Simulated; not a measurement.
# Be4Se4, a composed functional: a self-consistent calculation at fixed positions

Program: an electronic-structure code (development build), plane waves with its own PAW datasets. The cell is strained, with displaced atoms. It was generated, and needn't be a real material.

## Input

Lengths are in Å, energies in eV and positions fractional. Keys for the starting density, mixing and convergence are left out.

```yaml
crystal:
  lattice:
    - [-2.481783, 4.885023, 2.501172]
    - [2.465128, -2.385283, 4.871231]
    - [2.554882, 2.478256, 0.00161]
  atoms:
    - { symbol: Be, position: [0.000451, 0.945395, 0.012344] }
    - { symbol: Be, position: [0.020001, 0.51664, 0.411252] }
    - { symbol: Be, position: [0.509373, 0.739979, 0.737687] }
    - { symbol: Be, position: [0.509302, 0.201329, 0.252089] }
    - { symbol: Se, position: [0.12202, 0.200895, 0.55372] }
    - { symbol: Se, position: [0.116871, 0.679834, 0.93331] }
    - { symbol: Se, position: [0.649408, 0.942442, 0.14438] }
    - { symbol: Se, position: [0.59981, 0.459136, 0.726312] }
kpoints:
  mp_grid: { grid: [3, 3, 5], shift: [0.5, 0.0, 0.0] }
magnetization:
  spin_polarized: false
scf:
  occupations: { method: fermi_dirac }
  lower_state_search: "off"
hamiltonian:
  pseudopotentials: { kind: paw }
  xc:
    exchange: { pbe: { weight: 1.0, kappa: 0.836, mu: 0.2048 } }
    correlation: lda
basis:
  ecutwfc: 420
```

## Result

- Free energy: -22384.4788 eV per cell, -2798.0598 eV per atom (its zero depends on the PAW datasets)
- Energy extrapolated to zero smearing: -22384.4788 eV per cell
- Valence electrons: 72
- k-points at the start of the run: 23
- Spin: not polarised

Electrons near each atom are the smooth valence density's integral over a sphere (radii in Å: Be 1.31, Se 1.40). The spheres may overlap, only waves up to 11 Å⁻¹ are summed, and the values aren't ionic charges.

| Atom | Electrons |
|---|---|
| Be 1 | 3.00 |
| Be 2 | 2.65 |
| Be 3 | 2.82 |
| Be 4 | 2.49 |
| Se 5 | 15.36 |
| Se 6 | 15.73 |
| Se 7 | 15.60 |
| Se 8 | 15.46 |

Long-wave Fourier components of the smooth valence density, as its integral over the cell times exp(-iG·r), in electrons:

| h k l | d, Å | Re | Im |
|---|---|---|---|
| 0 1 0 | 5.873 | -1.97 | 1.36 |
| 1 0 0 | 5.720 | 0.87 | 0.42 |
| 1 -1 0 | 4.489 | 4.11 | 3.41 |
| 1 1 0 | 3.793 | -0.91 | 3.42 |
| 0 0 1 | 3.421 | 5.26 | 10.7 |
| 1 0 1 | 3.374 | 3.83 | 7.33 |
| 0 1 1 | 3.042 | 5.71 | 2.55 |
| 1 -1 1 | 2.972 | -4.58 | 7.52 |
| 0 2 0 | 2.937 | 1.82 | -2.32 |
| 1 1 1 | 2.881 | 9.84 | 39.8 |
| 0 1 -1 | 2.878 | -2.67 | 40.2 |
| 2 0 0 | 2.860 | 3.71 | -41.8 |
| 1 -2 0 | 2.810 | -3.18 | 40.2 |
| 2 -1 0 | 2.759 | -6.81 | 2.66 |

This state isn't known to be the ground state.
